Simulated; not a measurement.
# HoGa4, a composed functional +U: a self-consistent calculation at fixed positions

Program: an electronic-structure code (development build), plane waves with its own PAW datasets. The cell is a crystal's, with a point defect. It was generated, and needn't be a real material.

## Input

Lengths are in Å, energies in eV and positions fractional. Keys for the starting density, mixing and convergence are left out.

```yaml
crystal:
  lattice:
    - [4.119932, 0.130638, 0.078144]
    - [-1.94683, 3.587285, 0.041569]
    - [0.150438, 0.179262, 8.495454]
  atoms:
    - { symbol: Ho, position: [0.03523, 0.022458, 0.001546] }
    - { symbol: Ga, position: [0.327563, 0.673732, 0.251435] }
    - { symbol: Ga, position: [0.343963, 0.65358, 0.758562] }
    - { symbol: Ga, position: [0.676259, 0.334189, 0.251606] }
    - { symbol: Ga, position: [0.659933, 0.330328, 0.753965] }
kpoints:
  mp_grid: { grid: [5, 5, 2], shift: [0.0, 0.0, 0.5] }
magnetization:
  spin_polarized: false
scf:
  occupations: { method: fermi_dirac, width: 0.0382 }
hamiltonian:
  pseudopotentials: { kind: paw }
  xc: { exchange: slater, correlation: pbe }
  hubbard: { projectors: atomic, sites: [{ species: Ho, l: f, u_eff: 6.8 }] }
basis:
  ecutwfc: 420
```

## Result

- Free energy: -25706.0922 eV per cell, -5141.2184 eV per atom (its zero depends on the PAW datasets)
- Energy extrapolated to zero smearing: -25706.0679 eV per cell
- Valence electrons: 73
- k-points at the start of the run: 25
- Spin: not polarised

Electrons near each atom are the smooth valence density's integral over a sphere (radii in Å: Ho 1.40, Ga 1.40). The spheres may overlap, only waves up to 11 Å⁻¹ are summed, and the values aren't ionic charges.

| Atom | Electrons |
|---|---|
| Ho 1 | 18.86 |
| Ga 2 | 12.13 |
| Ga 3 | 12.21 |
| Ga 4 | 12.13 |
| Ga 5 | 12.19 |

Eigenvalues of the Hubbard occupation matrices (for one spin):

- Ho 1 4f: 0.00 0.25 1.00 1.00 1.00 1.00 1.00

Long-wave Fourier components of the smooth valence density, as its integral over the cell times exp(-iG·r), in electrons:

| h k l | d, Å | Re | Im |
|---|---|---|---|
| 0 0 1 | 8.486 | 20.3 | -0.20 |
| 0 0 2 | 4.243 | -26.0 | 1.76 |
| 1 0 0 | 3.680 | -5.21 | -3.12 |
| 0 1 0 | 3.645 | -5.08 | -2.43 |
| 1 -1 0 | 3.491 | -4.30 | -0.81 |
| 1 0 1 | 3.442 | 13.9 | -5.34 |
| 0 1 1 | 3.401 | 14.8 | -2.81 |
| 1 0 -1 | 3.314 | 13.6 | -1.56 |
| 0 1 -1 | 3.300 | 13.0 | -0.84 |
| 1 -1 1 | 3.239 | 13.1 | 1.58 |
| 1 -1 -1 | 3.217 | 14.4 | -3.28 |
| 1 0 2 | 2.854 | 30.7 | -4.26 |
| 0 0 3 | 2.829 | 11.1 | -0.23 |
| 0 1 2 | 2.823 | 30.0 | -2.68 |

This state isn't known to be the ground state.
